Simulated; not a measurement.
# SrFeO2, B3LYP: a self-consistent calculation at fixed positions

Program: an electronic-structure code (development build), plane waves with its own PAW datasets. The cell is strained, with displaced atoms. It was generated, and needn't be a real material.

## Input

Lengths are in Å, energies in eV and positions fractional. Keys for the starting density, mixing and convergence are left out.

```yaml
crystal:
  lattice:
    - [4.067144, -0.001315, 0.000394]
    - [-0.001315, 4.067476, 0.000296]
    - [0.000343, 0.000258, 3.541231]
  atoms:
    - { symbol: Sr, position: [0.535383, 0.541766, 0.550085], spin: 0.0 }
    - { symbol: Fe, position: [0.993629, 0.97465, 0.004112], spin: 4.0 }
    - { symbol: O, position: [0.52669, 0.008365, 0.005073], spin: 0.0 }
    - { symbol: O, position: [0.990031, 0.469745, 0.003567], spin: 0.0 }
kpoints:
  mp_grid: { grid: [5, 5, 5], shift: [0, 0, 0] }
magnetization:
  spin_polarized: true
scf:
  occupations: { method: fermi_dirac }
hamiltonian:
  pseudopotentials: { kind: paw }
  xc: b3lyp
basis:
  ecutwfc: 420
```

## Result

- Free energy: -9184.4547 eV per cell, -2296.1137 eV per atom (its zero depends on the PAW datasets)
- Energy extrapolated to zero smearing: -9184.4547 eV per cell
- Valence electrons: 38
- k-points at the start of the run: 63
- Spin: collinear
- Total spin moment of the cell: about 4.0 μB

Electrons near each atom are the smooth valence density's integral over a sphere (radii in Å: Sr 1.40, Fe 1.40, O 0.95). The spheres may overlap, only waves up to 11 Å⁻¹ are summed, and the values aren't ionic charges. The spin moments are the program's own, from other spheres that don't overlap.

| Atom | Electrons | Spin moment, μB |
|---|---|---|
| Sr 1 | 8.09 | -0.01 |
| Fe 2 | 15.61 | 3.31 |
| O 3 | 5.72 | 0.17 |
| O 4 | 5.71 | 0.17 |

Long-wave Fourier components of the smooth valence density, as its integral over the cell times exp(-iG·r), in electrons:

| h k l | d, Å | Re | Im |
|---|---|---|---|
| 0 1 0 | 4.067 | 6.78 | 2.39 |
| 1 0 0 | 4.067 | 6.86 | 3.14 |
| 0 0 1 | 3.541 | 17.0 | 1.14 |
| 1 -1 0 | 2.877 | 6.56 | -0.04 |
| 1 1 0 | 2.875 | 6.08 | 0.01 |
| 0 1 1 | 2.671 | 13.8 | -1.82 |
| 1 0 1 | 2.671 | 14.0 | -0.89 |
| 0 1 -1 | 2.671 | 14.4 | 1.18 |
| 1 0 -1 | 2.671 | 14.5 | 1.98 |
| 1 -1 1 | 2.233 | -0.63 | 0.48 |
| 1 -1 -1 | 2.233 | -0.55 | -1.24 |
| 1 1 1 | 2.232 | 0.23 | 3.80 |
| 1 1 -1 | 2.232 | -0.71 | 2.29 |
| 0 2 0 | 2.034 | 16.3 | 2.37 |

This state isn't known to be the ground state. A hybrid can settle in a wrong state on a partly filled d or f shell, so these values are doubtful.
